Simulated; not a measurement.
# Ca2Cr2O8, PBE +U: a self-consistent calculation at fixed positions

Program: an electronic-structure code (development build), plane waves with its own PAW datasets. The cell is strained, with displaced atoms. It was generated, and needn't be a real material.

## Input

Lengths are in Å, energies in eV and positions fractional. Keys for the starting density, mixing and convergence are left out.

```yaml
crystal:
  lattice:
    - [-3.665973, 3.666012, 3.206031]
    - [3.665628, -3.665503, 3.205053]
    - [3.665334, 3.664863, -3.205449]
  atoms:
    - { symbol: Ca, position: [0.001856, 0.993099, 0.006583] }
    - { symbol: Ca, position: [0.751167, 0.255422, 0.494469] }
    - { symbol: Cr, position: [0.495154, 0.499892, 0.001368] }
    - { symbol: Cr, position: [0.251431, 0.755861, 0.498717] }
    - { symbol: O, position: [0.520481, 0.338673, 0.163353] }
    - { symbol: O, position: [0.09862, 0.422452, 0.337331] }
    - { symbol: O, position: [0.181385, 0.353891, 0.831064] }
    - { symbol: O, position: [0.091431, 0.753031, 0.662388] }
    - { symbol: O, position: [0.259036, 0.916373, 0.337917] }
    - { symbol: O, position: [0.654807, 0.487235, 0.827681] }
    - { symbol: O, position: [0.585589, 0.91563, 0.665067] }
    - { symbol: O, position: [0.655089, 0.826775, 0.168058] }
kpoints:
  mp_grid: { grid: [4, 4, 4], shift: [0.5, 0.5, 0.5] }
magnetization:
  spin_polarized: true
scf:
  occupations: { method: gaussian, width: 0.1252 }
hamiltonian:
  pseudopotentials: { kind: paw }
  xc: pbe
  hubbard:
    projectors: all-electron-ortho-atomic
    sites: [{ species: Cr, l: d, u_eff: 5.87 }]
basis:
  ecutwfc: 420
```

## Result

- Free energy: -14922.1167 eV per cell, -1243.5097 eV per atom (its zero depends on the PAW datasets)
- Energy extrapolated to zero smearing: -14922.1167 eV per cell
- Valence electrons: 96
- k-points at the start of the run: 32
- Spin: collinear, with every site's spin moment under 0.01 μB

Electrons near each atom are the smooth valence density's integral over a sphere (radii in Å: Ca 1.40, Cr 1.40, O 0.95). The spheres may overlap, only waves up to 11 Å⁻¹ are summed, and the values aren't ionic charges.

| Atom | Electrons |
|---|---|
| Ca 1 | 8.36 |
| Ca 2 | 8.42 |
| Cr 3 | 17.80 |
| Cr 4 | 17.68 |
| O 5 | 5.78 |
| O 6 | 5.74 |
| O 7 | 5.83 |
| O 8 | 5.81 |
| O 9 | 5.84 |
| O 10 | 5.74 |
| O 11 | 5.73 |
| O 12 | 5.78 |

Long-wave Fourier components of the smooth valence density, as its integral over the cell times exp(-iG·r), in electrons:

| h k l | d, Å | Re | Im |
|---|---|---|---|
| 1 -1 0 | 5.184 | -0.88 | -0.19 |
| 0 0 1 | 5.183 | -0.63 | -0.57 |
| 1 0 0 | 4.826 | -9.27 | -8.32 |
| 1 0 -1 | 4.826 | -8.50 | 7.77 |
| 0 1 0 | 4.826 | -8.20 | 8.06 |
| 0 1 -1 | 4.826 | -8.30 | -6.91 |
| 1 -1 -1 | 3.666 | 43.0 | -0.11 |
| 1 -1 1 | 3.665 | 43.0 | 0.44 |
| 1 1 -1 | 3.205 | 2.12 | 1.48 |
| 2 -1 0 | 2.919 | -9.89 | 10.7 |
| 2 -1 -1 | 2.919 | -10.7 | -10.3 |
| 1 -2 0 | 2.919 | -10.8 | 9.82 |
| 1 0 1 | 2.919 | -10.7 | 10.9 |
| 1 -2 1 | 2.919 | -9.85 | -12.1 |

This state isn't known to be the ground state.
